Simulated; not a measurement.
# Na6Mo2O6N2, PBE: a self-consistent calculation at fixed positions

Program: an electronic-structure code (development build), plane waves with its own PAW datasets. The cell is strained, with displaced atoms. It was generated, and needn't be a real material.

## Input

Lengths are in Å, energies in eV and positions fractional. Keys for the starting density, mixing and convergence are left out.

```yaml
crystal:
  lattice:
    - [7.26838, 0.000894, -0.02284]
    - [0.000771, 6.298036, 0.008393]
    - [-0.017773, 0.007573, 5.638597]
  atoms:
    - { symbol: Na, position: [0.240523, 0.328337, 0.994216] }
    - { symbol: Na, position: [0.262271, 0.67958, 0.488042] }
    - { symbol: Na, position: [0.745482, 0.330219, 0.994802] }
    - { symbol: Na, position: [0.733444, 0.665651, 0.462574] }
    - { symbol: Mo, position: [0.992877, 0.845551, 0.030942], spin: 2.0 }
    - { symbol: Mo, position: [0.503388, 0.169962, 0.493596], spin: 2.0 }
    - { symbol: O, position: [0.221373, 0.693537, 0.90119] }
    - { symbol: O, position: [0.300648, 0.314086, 0.410273] }
    - { symbol: O, position: [0.79375, 0.669779, 0.885255] }
    - { symbol: O, position: [0.703955, 0.29531, 0.398249] }
    - { symbol: Na, position: [0.488231, 0.863312, 0.979607] }
    - { symbol: Na, position: [0.983756, 0.164355, 0.486477] }
    - { symbol: "N", position: [0.50309, 0.189768, 0.838576] }
    - { symbol: "N", position: [0.005553, 0.826053, 0.332589] }
    - { symbol: O, position: [0.001892, 0.094029, 0.897098] }
    - { symbol: O, position: [0.471097, 0.907512, 0.418629] }
kpoints:
  mp_grid: { grid: [3, 3, 3], shift: [0.0, 0.0, 0.5] }
magnetization:
  spin_polarized: true
scf:
  occupations: { method: cold, width: 0.0494 }
hamiltonian:
  pseudopotentials: { kind: paw }
  xc: pbe
basis:
  ecutwfc: 420
```

## Result

- Free energy: -23011.0068 eV per cell, -1438.1879 eV per atom (its zero depends on the PAW datasets)
- Energy extrapolated to zero smearing: -23011.0068 eV per cell
- Valence electrons: 128
- k-points at the start of the run: 14
- Spin: collinear, with every site's spin moment under 0.01 μB

Electrons near each atom are the smooth valence density's integral over a sphere (radii in Å: Na 1.40, Mo 1.40, O 0.95, N 1.02). The spheres may overlap, only waves up to 11 Å⁻¹ are summed, and the values aren't ionic charges.

| Atom | Electrons |
|---|---|
| Na 1 | 8.41 |
| Na 2 | 8.51 |
| Na 3 | 8.53 |
| Na 4 | 8.34 |
| Mo 5 | 13.86 |
| Mo 6 | 14.35 |
| O 7 | 5.57 |
| O 8 | 5.73 |
| O 9 | 5.59 |
| O 10 | 5.81 |
| Na 11 | 8.44 |
| Na 12 | 8.39 |
| N 13 | 4.78 |
| N 14 | 5.07 |
| O 15 | 5.78 |
| O 16 | 5.82 |

Long-wave Fourier components of the smooth valence density, as its integral over the cell times exp(-iG·r), in electrons:

| h k l | d, Å | Re | Im |
|---|---|---|---|
| 1 0 0 | 7.268 | -2.14 | -0.31 |
| 0 1 0 | 6.298 | 11.3 | -1.93 |
| 0 0 1 | 5.638 | -0.58 | -2.79 |
| 1 1 0 | 4.760 | 3.47 | 10.4 |
| 1 -1 0 | 4.759 | -1.89 | -13.0 |
| 1 0 -1 | 4.469 | 14.7 | 1.22 |
| 1 0 1 | 4.442 | 16.2 | -1.56 |
| 0 1 1 | 4.207 | 1.17 | 8.51 |
| 0 1 -1 | 4.195 | -0.32 | 9.96 |
| 1 -1 -1 | 3.648 | 7.39 | 0.49 |
| 1 1 -1 | 3.641 | 0.67 | 1.49 |
| 2 0 0 | 3.634 | 3.84 | 3.65 |
| 1 1 1 | 3.634 | 4.84 | -0.98 |
| 1 -1 1 | 3.626 | 2.47 | -2.61 |

This state isn't known to be the ground state.
